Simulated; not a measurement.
# YbRe3, PBE: a self-consistent calculation at fixed positions

Program: an electronic-structure code (development build), plane waves with its own PAW datasets. The cell is a known structure type with other elements put in, then strained and with its atoms displaced. It was generated, and needn't be a real material.

## Input

Lengths are in Å, energies in eV and positions fractional. Keys for the starting density, mixing and convergence are left out.

```yaml
crystal:
  lattice:
    - [3.975587, -3.4e-05, -0.001291]
    - [-3.4e-05, 3.969132, -0.000652]
    - [-0.001291, -0.000652, 3.982237]
  atoms:
    - { symbol: Yb, position: [0.032869, 0.001078, 0.031823] }
    - { symbol: Re, position: [0.041751, 0.524245, 0.484783] }
    - { symbol: Re, position: [0.556033, 0.947089, 0.508176] }
    - { symbol: Re, position: [0.492971, 0.509671, 0.970389] }
kpoints:
  mp_grid: { grid: [5, 5, 5], shift: [0.5, 0.0, 0.0] }
magnetization:
  spin_polarized: false
scf:
  occupations: { method: fermi_dirac }
  lower_state_search: "off"
hamiltonian:
  pseudopotentials: { kind: paw }
  xc: pbe
basis:
  ecutwfc: 420
```

## Result

- Free energy: -46395.8380 eV per cell, -11598.9595 eV per atom (its zero depends on the PAW datasets)
- Energy extrapolated to zero smearing: -46395.7501 eV per cell
- Valence electrons: 69
- k-points at the start of the run: 63
- Spin: not polarised

Electrons near each atom are the smooth valence density's integral over a sphere (radii in Å: Yb 1.40, Re 1.40). The spheres may overlap, only waves up to 11 Å⁻¹ are summed, and the values aren't ionic charges.

| Atom | Electrons |
|---|---|
| Yb 1 | 22.82 |
| Re 2 | 13.98 |
| Re 3 | 13.97 |
| Re 4 | 13.94 |

Long-wave Fourier components of the smooth valence density, as its integral over the cell times exp(-iG·r), in electrons:

| h k l | d, Å | Re | Im |
|---|---|---|---|
| 0 0 1 | 3.982 | 8.00 | -2.29 |
| 1 0 0 | 3.976 | 8.40 | -3.48 |
| 0 1 0 | 3.969 | 8.04 | 5.59 |
| 1 0 -1 | 2.814 | 8.33 | 1.41 |
| 1 0 1 | 2.813 | 6.50 | -9.79 |
| 0 1 -1 | 2.812 | 8.37 | 0.10 |
| 0 1 1 | 2.811 | 8.13 | -6.82 |
| 1 -1 0 | 2.809 | 9.52 | 3.44 |
| 1 1 0 | 2.809 | 8.41 | -0.22 |
| 1 1 -1 | 2.296 | 29.9 | -3.98 |
| 1 -1 -1 | 2.296 | 29.5 | -5.02 |
| 1 -1 1 | 2.295 | 27.9 | -7.49 |
| 1 1 1 | 2.295 | 29.2 | -6.65 |
| 0 0 2 | 1.991 | 23.8 | -2.51 |

This state isn't known to be the ground state.
